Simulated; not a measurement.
# PdPtCl6, r2SCAN with spin-orbit coupling: a self-consistent calculation at fixed positions

Program: an electronic-structure code (development build), plane waves with its own PAW datasets. The cell is a known structure type with other elements put in, then strained and with its atoms displaced. It was generated, and needn't be a real material.

## Input

Lengths are in Å, energies in eV and positions fractional. Keys for the starting density, mixing and convergence are left out.

```yaml
crystal:
  lattice:
    - [6.269504, 0.003154, -0.064285]
    - [-3.13202, 5.45309, 0.032569]
    - [-0.062712, -3.635974, 5.978655]
  atoms:
    - { symbol: Pd, position: [0.969918, 0.967701, 0.989041] }
    - { symbol: Pt, position: [0.556097, 0.056722, 0.516697] }
    - { symbol: Cl, position: [0.25334, 0.133213, 0.712454] }
    - { symbol: Cl, position: [0.521556, 0.804601, 0.712582] }
    - { symbol: Cl, position: [0.848045, 0.412624, 0.731026] }
    - { symbol: Cl, position: [0.730266, 0.871669, 0.230599] }
    - { symbol: Cl, position: [0.46562, 0.161744, 0.268694] }
    - { symbol: Cl, position: [0.10978, 0.541332, 0.248941] }
kpoints:
  mp_grid: { grid: [4, 4, 3], shift: [0.5, 0.0, 0.5] }
magnetization:
  noncollinear: true
  spin_orbit: true
scf:
  occupations: { method: fermi_dirac }
hamiltonian:
  pseudopotentials: { kind: paw_fr }
  xc: r2scan
basis:
  ecutwfc: 500
```

## Result

- Free energy: -25989.4696 eV per cell, -3248.6837 eV per atom (its zero depends on the PAW datasets)
- Energy extrapolated to zero smearing: -25989.3510 eV per cell
- Valence electrons: 78
- k-points at the start of the run: 24
- Spin: spinor wavefunctions, with every site's spin moment under 0.01 μB

Electrons near each atom are the smooth valence density's integral over a sphere (radii in Å: Pd 1.40, Pt 1.40, Cl 1.28). The spheres may overlap, only waves up to 11 Å⁻¹ are summed, and the values aren't ionic charges.

| Atom | Electrons |
|---|---|
| Pd 1 | 16.80 |
| Pt 2 | 17.51 |
| Cl 3 | 6.11 |
| Cl 4 | 6.12 |
| Cl 5 | 6.95 |
| Cl 6 | 6.21 |
| Cl 7 | 6.21 |
| Cl 8 | 6.09 |

Long-wave Fourier components of the smooth valence density, as its integral over the cell times exp(-iG·r), in electrons:

| h k l | d, Å | Re | Im |
|---|---|---|---|
| 0 0 1 | 5.978 | -2.97 | 2.32 |
| 1 -1 0 | 5.225 | -5.11 | 0.59 |
| 0 1 -1 | 5.218 | -2.33 | 7.34 |
| 1 0 0 | 5.178 | -3.10 | 8.38 |
| 1 0 -1 | 4.686 | 28.7 | 0.20 |
| 0 1 0 | 4.660 | 29.6 | -2.96 |
| 1 -1 1 | 4.610 | 30.8 | 1.56 |
| 1 -1 -1 | 3.489 | 23.4 | 0.23 |
| 0 1 -2 | 3.463 | 21.8 | 1.08 |
| 1 0 1 | 3.430 | 24.5 | -1.49 |
| 1 1 -1 | 3.147 | 4.56 | -3.79 |
| 1 -2 1 | 3.144 | 15.9 | 1.65 |
| 2 -1 0 | 3.134 | 14.9 | -2.71 |
| 1 0 -2 | 3.019 | 2.95 | 1.28 |

A later search on this cell and these settings reached a state 23 meV per atom lower, so the state above isn't the ground state.
